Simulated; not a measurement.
# Gd3Au3In3, PBE: a self-consistent calculation at fixed positions

Program: an electronic-structure code (development build), plane waves with its own PAW datasets. The cell is strained, with displaced atoms. It was generated, and needn't be a real material.

## Input

Lengths are in Å, energies in eV and positions fractional. Keys for the starting density, mixing and convergence are left out.

```yaml
crystal:
  lattice:
    - [3.423307, 6.554303, 0.038409]
    - [-3.710421, 6.720069, -0.005463]
    - [0.022671, 0.009829, 3.996073]
  atoms:
    - { symbol: Gd, position: [0.583066, 0.38641, 0.087951] }
    - { symbol: Gd, position: [0.40338, 0.998847, 0.022618] }
    - { symbol: Gd, position: [0.025044, 0.556809, 0.016526] }
    - { symbol: Au, position: [0.983618, 0.983819, 0.963234] }
    - { symbol: In, position: [0.264471, 0.729758, 0.497444] }
    - { symbol: In, position: [0.690017, 0.047939, 0.514025] }
    - { symbol: In, position: [0.974511, 0.291661, 0.519061] }
    - { symbol: Au, position: [0.361228, 0.287663, 0.483132] }
    - { symbol: Au, position: [0.68124, 0.654798, 0.474595] }
kpoints:
  mp_grid: { grid: [3, 3, 5], shift: [0.5, 0.0, 0.0] }
magnetization:
  spin_polarized: false
scf:
  occupations: { method: fermi_dirac }
  lower_state_search: "off"
hamiltonian:
  pseudopotentials: { kind: paw }
  xc: pbe
basis:
  ecutwfc: 420
```

## Result

- Free energy: -84217.6206 eV per cell, -9357.5134 eV per atom (its zero depends on the PAW datasets)
- Energy extrapolated to zero smearing: -84216.3911 eV per cell
- Valence electrons: 150
- k-points at the start of the run: 23
- Spin: not polarised

Electrons near each atom are the smooth valence density's integral over a sphere (radii in Å: Gd 1.40, Au 1.40, In 1.40). The spheres may overlap, only waves up to 11 Å⁻¹ are summed, and the values aren't ionic charges.

| Atom | Electrons |
|---|---|
| Gd 1 | 16.10 |
| Gd 2 | 15.99 |
| Gd 3 | 15.98 |
| Au 4 | 18.01 |
| In 5 | 11.65 |
| In 6 | 12.33 |
| In 7 | 11.78 |
| Au 8 | 18.58 |
| Au 9 | 18.12 |

Long-wave Fourier components of the smooth valence density, as its integral over the cell times exp(-iG·r), in electrons:

| h k l | d, Å | Re | Im |
|---|---|---|---|
| 1 1 0 | 6.632 | -3.93 | 4.68 |
| 0 1 0 | 6.400 | -1.05 | -8.48 |
| 1 0 0 | 6.165 | -6.05 | 1.65 |
| 0 0 1 | 3.996 | -5.68 | -8.78 |
| 1 2 0 | 3.835 | 22.4 | 4.68 |
| 2 1 0 | 3.684 | 15.3 | 3.32 |
| 1 -1 0 | 3.564 | 3.29 | -12.2 |
| 1 1 1 | 3.431 | 9.79 | 4.68 |
| 1 1 -1 | 3.414 | 10.1 | 2.90 |
| 0 1 -1 | 3.402 | 13.4 | -6.02 |
| 0 1 1 | 3.377 | 8.98 | 12.0 |
| 1 0 1 | 3.373 | 16.6 | 6.26 |
| 1 0 -1 | 3.333 | 13.6 | -15.4 |
| 2 2 0 | 3.316 | 14.3 | 10.4 |

This state isn't known to be the ground state.
